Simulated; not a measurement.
# Cu4Ge4Ce3, a composed functional: a self-consistent calculation at fixed positions

Program: an electronic-structure code (development build), plane waves with its own PAW datasets. The cell is a known structure type with other elements put in, at an estimated volume. It was generated, and needn't be a real material.

## Input

Lengths are in Å, energies in eV and positions fractional. Keys for the starting density, mixing and convergence are left out.

```yaml
crystal:
  lattice:
    - [0.0, 0.0, 4.248009]
    - [0.0, -6.75708, 0.0]
    - [7.053246, 3.37854, -2.124005]
  atoms:
    - { symbol: Cu, position: [0.3282, 0.1402, 0.6564] }
    - { symbol: Cu, position: [0.6718, 0.8598, 0.3436] }
    - { symbol: Cu, position: [0.3282, 0.5162, 0.6564] }
    - { symbol: Cu, position: [0.6718, 0.4838, 0.3436] }
    - { symbol: Ge, position: [0.5, 0.809, 0.0] }
    - { symbol: Ge, position: [0.5, 0.191, 0.0] }
    - { symbol: Ge, position: [0.212, 0.712, 0.424] }
    - { symbol: Ge, position: [0.788, 0.288, 0.576] }
    - { symbol: Ce, position: [0.0, 0.5, 0.0] }
    - { symbol: Ce, position: [0.133, 0.133, 0.266] }
    - { symbol: Ce, position: [0.867, 0.867, 0.734] }
kpoints:
  mp_grid: { grid: [5, 3, 3], shift: [0.5, 0.0, 0.5] }
magnetization:
  spin_polarized: false
scf:
  occupations: { method: fermi_dirac }
  lower_state_search: "off"
hamiltonian:
  pseudopotentials: { kind: paw }
  xc: { exchange: pbe, correlation: pbe }
basis:
  ecutwfc: 420
```

## Result

- Free energy: -63413.5585 eV per cell, -5764.8690 eV per atom (its zero depends on the PAW datasets)
- Energy extrapolated to zero smearing: -63413.2799 eV per cell
- Valence electrons: 168
- k-points at the start of the run: 16
- Spin: not polarised

Electrons near each atom are the smooth valence density's integral over a sphere (radii in Å: Cu 1.40, Ge 1.40, Ce 1.40). The spheres may overlap, only waves up to 11 Å⁻¹ are summed, and the values aren't ionic charges.

| Atom | Electrons |
|---|---|
| Cu 1 | 18.71 |
| Cu 2 | 18.71 |
| Cu 3 | 18.71 |
| Cu 4 | 18.71 |
| Ge 5 | 13.23 |
| Ge 6 | 13.23 |
| Ge 7 | 13.18 |
| Ge 8 | 13.18 |
| Ce 9 | 9.30 |
| Ce 10 | 9.40 |
| Ce 11 | 9.40 |

Long-wave Fourier components of the smooth valence density, as its integral over the cell times exp(-iG·r), in electrons:

| h k l | d, Å | Re | Im |
|---|---|---|---|
| 0 0 1 | 7.053 | -29.1 | 0.00 |
| 0 1 0 | 6.094 | -6.31 | 0.00 |
| 0 1 -1 | 6.094 | -6.31 | 0.00 |
| 1 0 -1 | 4.068 | -31.8 | 0.00 |
| 1 0 0 | 4.068 | -31.8 | 0.00 |
| 0 1 1 | 3.860 | 29.7 | 0.00 |
| 0 1 -2 | 3.860 | 29.7 | 0.00 |
| 1 1 -1 | 3.596 | 0.68 | 0.00 |
| 1 -1 0 | 3.596 | 0.68 | 0.00 |
| 0 0 2 | 3.527 | 3.88 | 0.00 |
| 0 2 -1 | 3.378 | -21.7 | 0.00 |
| 1 1 -2 | 3.204 | -8.07 | 0.00 |
| 1 -1 -1 | 3.204 | -8.07 | 0.00 |
| 1 1 0 | 3.204 | -8.07 | 0.00 |

This state isn't known to be the ground state.
